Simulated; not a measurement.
# Ba2Co2S4, PBE with spin-orbit coupling: a self-consistent calculation at fixed positions

Program: an electronic-structure code (development build), plane waves with its own PAW datasets. The cell is strained, with displaced atoms. It was generated, and needn't be a real material.

## Input

Lengths are in Å, energies in eV and positions fractional. Keys for the starting density, mixing and convergence are left out.

```yaml
crystal:
  lattice:
    - [3.043464, 3.141259, 0.132861]
    - [3.111656, -3.208913, 0.123726]
    - [-0.356145, -0.012579, -8.771522]
  atoms:
    - { symbol: Ba, position: [0.255494, 0.766227, 0.802809] }
    - { symbol: Ba, position: [0.741529, 0.243214, 0.188233] }
    - { symbol: Co, position: [0.219661, 0.739985, 0.399468], spin: 3, spin_axis: [0.51754, -0.77931, 0.35332] }
    - { symbol: Co, position: [0.650055, 0.265107, 0.575938], spin: 3, spin_axis: [0.51754, -0.77931, 0.35332] }
    - { symbol: S, position: [0.251165, 0.731701, 0.148257] }
    - { symbol: S, position: [0.744444, 0.320514, 0.894094] }
    - { symbol: S, position: [0.767776, 0.782909, 0.501273] }
    - { symbol: S, position: [0.271907, 0.284008, 0.493427] }
kpoints:
  mp_grid: { grid: [4, 4, 2], shift: [0.0, 0.0, 0.5] }
magnetization:
  noncollinear: true
  spin_orbit: true
scf:
  occupations: { method: fermi_dirac }
hamiltonian:
  pseudopotentials: { kind: paw_fr }
  xc: pbe
basis:
  ecutwfc: 420
```

## Result

- Free energy: -25776.5046 eV per cell, -3222.0631 eV per atom (its zero depends on the PAW datasets)
- Energy extrapolated to zero smearing: -25776.4233 eV per cell
- Valence electrons: 78
- k-points at the start of the run: 32
- Spin: spinor wavefunctions
- Total spin moment of the cell: about (0.2, -0.2, 0.0) μB

Electrons near each atom are the smooth valence density's integral over a sphere (radii in Å: Ba 1.40, Co 1.39, S 1.32). The spheres may overlap, only waves up to 11 Å⁻¹ are summed, and the values aren't ionic charges. The spin moments are the program's own, under a smooth weight round each atom that overlaps its neighbours', so an atom can show some of a neighbour's spin and they needn't add up to the total.

| Atom | Electrons | Spin moment (x, y, z), μB |
|---|---|---|
| Ba 1 | 7.38 | 0.00, 0.00, 0.00 |
| Ba 2 | 7.46 | 0.00, 0.00, 0.00 |
| Co 3 | 16.88 | 0.57, -0.62, 0.08 |
| Co 4 | 17.31 | -0.38, 0.42, -0.06 |
| S 5 | 5.41 | 0.04, -0.04, 0.01 |
| S 6 | 5.36 | -0.02, 0.02, 0.00 |
| S 7 | 5.43 | 0.01, -0.01, 0.00 |
| S 8 | 6.15 | -0.04, 0.05, -0.01 |

Long-wave Fourier components of the smooth valence density, as its integral over the cell times exp(-iG·r), in electrons:

| h k l | d, Å | Re | Im |
|---|---|---|---|
| 0 0 1 | 8.749 | -24.8 | -3.20 |
| 0 1 0 | 4.462 | -3.85 | 0.32 |
| 0 0 2 | 4.375 | 12.1 | 1.85 |
| 1 0 0 | 4.366 | -6.62 | -2.40 |
| 0 1 -1 | 4.070 | -9.56 | 0.79 |
| 1 0 -1 | 4.006 | 14.5 | 7.45 |
| 0 1 1 | 3.887 | 10.8 | -0.05 |
| 1 0 1 | 3.814 | -4.44 | -3.34 |
| 0 1 -2 | 3.216 | 20.5 | -4.73 |
| 1 0 -2 | 3.189 | -23.7 | -4.46 |
| 1 -1 0 | 3.175 | -29.9 | -11.1 |
| 1 1 0 | 3.069 | 30.6 | 10.7 |
| 0 1 2 | 3.039 | -23.1 | -5.73 |
| 1 0 2 | 2.999 | 16.1 | 12.2 |

This state isn't known to be the ground state.
